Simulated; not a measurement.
# Nd2N2, LDA +U: a self-consistent calculation at fixed positions

Program: an electronic-structure code (development build), plane waves with its own PAW datasets. The cell is a known structure type with other elements put in, at an estimated volume. It was generated, and needn't be a real material.

## Input

Lengths are in Å, energies in eV and positions fractional. Keys for the starting density, mixing and convergence are left out.

```yaml
crystal:
  lattice:
    - [2.4883457, 2.4883457, 0.0]
    - [-2.4883457, 2.4883457, 0.0]
    - [0.0, 0.0, 4.9766914]
  atoms:
    - { symbol: Nd, position: [0.0, 0.0, 0.0], spin: 3.0 }
    - { symbol: Nd, position: [0.5, 0.5, 0.5], spin: 3.0 }
    - { symbol: "N", position: [0.0, 0.0, 0.5] }
    - { symbol: "N", position: [0.5, 0.5, 0.0] }
kpoints:
  mp_grid: { grid: [5, 5, 4], shift: [0.0, 0.0, 0.0] }
magnetization:
  spin_polarized: true
scf:
  occupations: { method: fermi_dirac }
hamiltonian:
  pseudopotentials: { kind: paw }
  xc: lda
  hubbard:
    projectors: all-electron-ortho-atomic
    sites: [{ species: Nd, l: f, u_eff: 5.85 }]
basis:
  ecutwfc: 420
```

## Result

- Free energy: -15039.2104 eV per cell, -3759.8026 eV per atom (its zero depends on the PAW datasets)
- Energy extrapolated to zero smearing: -15039.1998 eV per cell
- Valence electrons: 38
- k-points at the start of the run: 51 (the crystal's symmetry wasn't imposed)
- Spin: collinear
- Total spin moment of the cell: about 6.0 μB

Electrons near each atom are the smooth valence density's integral over a sphere (radii in Å: Nd 1.40, N 1.02). The spheres may overlap, only waves up to 11 Å⁻¹ are summed, and the values aren't ionic charges. The spin moments are the program's own, from other spheres that don't overlap.

| Atom | Electrons | Spin moment, μB |
|---|---|---|
| Nd 1 | 11.68 | 2.91 |
| Nd 2 | 11.68 | 2.91 |
| N 3 | 4.81 | -0.11 |
| N 4 | 4.81 | -0.11 |

Long-wave Fourier components of the smooth valence density, as its integral over the cell times exp(-iG·r), in electrons:

| h k l | d, Å | Re | Im |
|---|---|---|---|
| 0 1 1 | 2.873 | 5.65 | 0.00 |
| 0 1 -1 | 2.873 | 5.65 | 0.00 |
| 1 0 1 | 2.873 | 5.65 | 0.00 |
| 1 0 -1 | 2.873 | 5.65 | 0.00 |
| 0 0 2 | 2.488 | 15.8 | 0.00 |
| 1 1 0 | 2.488 | 15.8 | 0.00 |
| 1 -1 0 | 2.488 | 15.8 | 0.00 |
| 0 2 0 | 1.760 | 7.22 | 0.00 |
| 1 1 2 | 1.760 | 7.23 | 0.00 |
| 1 1 -2 | 1.760 | 7.23 | 0.00 |
| 1 -1 2 | 1.760 | 7.23 | 0.00 |
| 1 -1 -2 | 1.760 | 7.23 | 0.00 |
| 2 0 0 | 1.760 | 7.22 | 0.00 |
| 0 1 3 | 1.500 | 0.07 | 0.00 |

This state isn't known to be the ground state. An open f shell has many self-consistent states, and a run often ends in a higher one.
